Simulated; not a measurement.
# Eu2MgB6, PBE: a self-consistent calculation at fixed positions

Program: an electronic-structure code (development build), plane waves with its own PAW datasets. The cell is a known structure type with other elements put in, at an estimated volume. It was generated, and needn't be a real material.

## Input

Lengths are in Å, energies in eV and positions fractional. Keys for the starting density, mixing and convergence are left out.

```yaml
crystal:
  lattice:
    - [5.589641, 0.0, 0.0]
    - [-2.794821, 4.840775, 0.0]
    - [0.0, 0.0, 4.162498]
  atoms:
    - { symbol: Eu, position: [0.3333, 0.6667, 0.2641] }
    - { symbol: Eu, position: [0.6667, 0.3333, 0.7359] }
    - { symbol: Mg, position: [0.0, 0.0, 0.0] }
    - { symbol: B, position: [0.8221, 0.1779, 0.243] }
    - { symbol: B, position: [0.8221, 0.6442, 0.243] }
    - { symbol: B, position: [0.3558, 0.1779, 0.243] }
    - { symbol: B, position: [0.1779, 0.8221, 0.757] }
    - { symbol: B, position: [0.6442, 0.8221, 0.757] }
    - { symbol: B, position: [0.1779, 0.3558, 0.757] }
kpoints:
  mp_grid: { grid: [4, 4, 4], shift: [0.0, 0.0, 0.0] }
magnetization:
  spin_polarized: false
scf:
  occupations: { method: fermi_dirac }
  lower_state_search: "off"
hamiltonian:
  pseudopotentials: { kind: paw }
  xc: pbe
basis:
  ecutwfc: 420
```

## Result

- Free energy: -20368.2193 eV per cell, -2263.1355 eV per atom (its zero depends on the PAW datasets)
- Energy extrapolated to zero smearing: -20367.6013 eV per cell
- Valence electrons: 62
- k-points at the start of the run: 24
- Spin: not polarised

Electrons near each atom are the smooth valence density's integral over a sphere (radii in Å: Eu 1.40, Mg 1.40, B 1.15). The spheres may overlap, only waves up to 11 Å⁻¹ are summed, and the values aren't ionic charges.

| Atom | Electrons |
|---|---|
| Eu 1 | 15.02 |
| Eu 2 | 15.02 |
| Mg 3 | 10.53 |
| B 4 | 2.46 |
| B 5 | 2.46 |
| B 6 | 2.46 |
| B 7 | 2.46 |
| B 8 | 2.46 |
| B 9 | 2.46 |

Long-wave Fourier components of the smooth valence density, as its integral over the cell times exp(-iG·r), in electrons:

| h k l | d, Å | Re | Im |
|---|---|---|---|
| 0 1 0 | 4.841 | -3.57 | 0.00 |
| 1 0 0 | 4.841 | -3.57 | 0.00 |
| 1 -1 0 | 4.841 | -3.59 | 0.00 |
| 0 0 1 | 4.162 | 6.48 | 0.00 |
| 0 1 1 | 3.156 | 22.7 | 0.00 |
| 0 1 -1 | 3.156 | -6.18 | 0.00 |
| 1 0 1 | 3.156 | -6.18 | 0.00 |
| 1 0 -1 | 3.156 | 22.7 | 0.00 |
| 1 -1 1 | 3.156 | 22.7 | 0.00 |
| 1 -1 -1 | 3.156 | -6.18 | 0.00 |
| 1 1 0 | 2.795 | 22.5 | 0.00 |
| 1 -2 0 | 2.795 | 22.5 | 0.00 |
| 2 -1 0 | 2.795 | 22.5 | 0.00 |
| 0 2 0 | 2.420 | -3.61 | 0.00 |

This state isn't known to be the ground state.
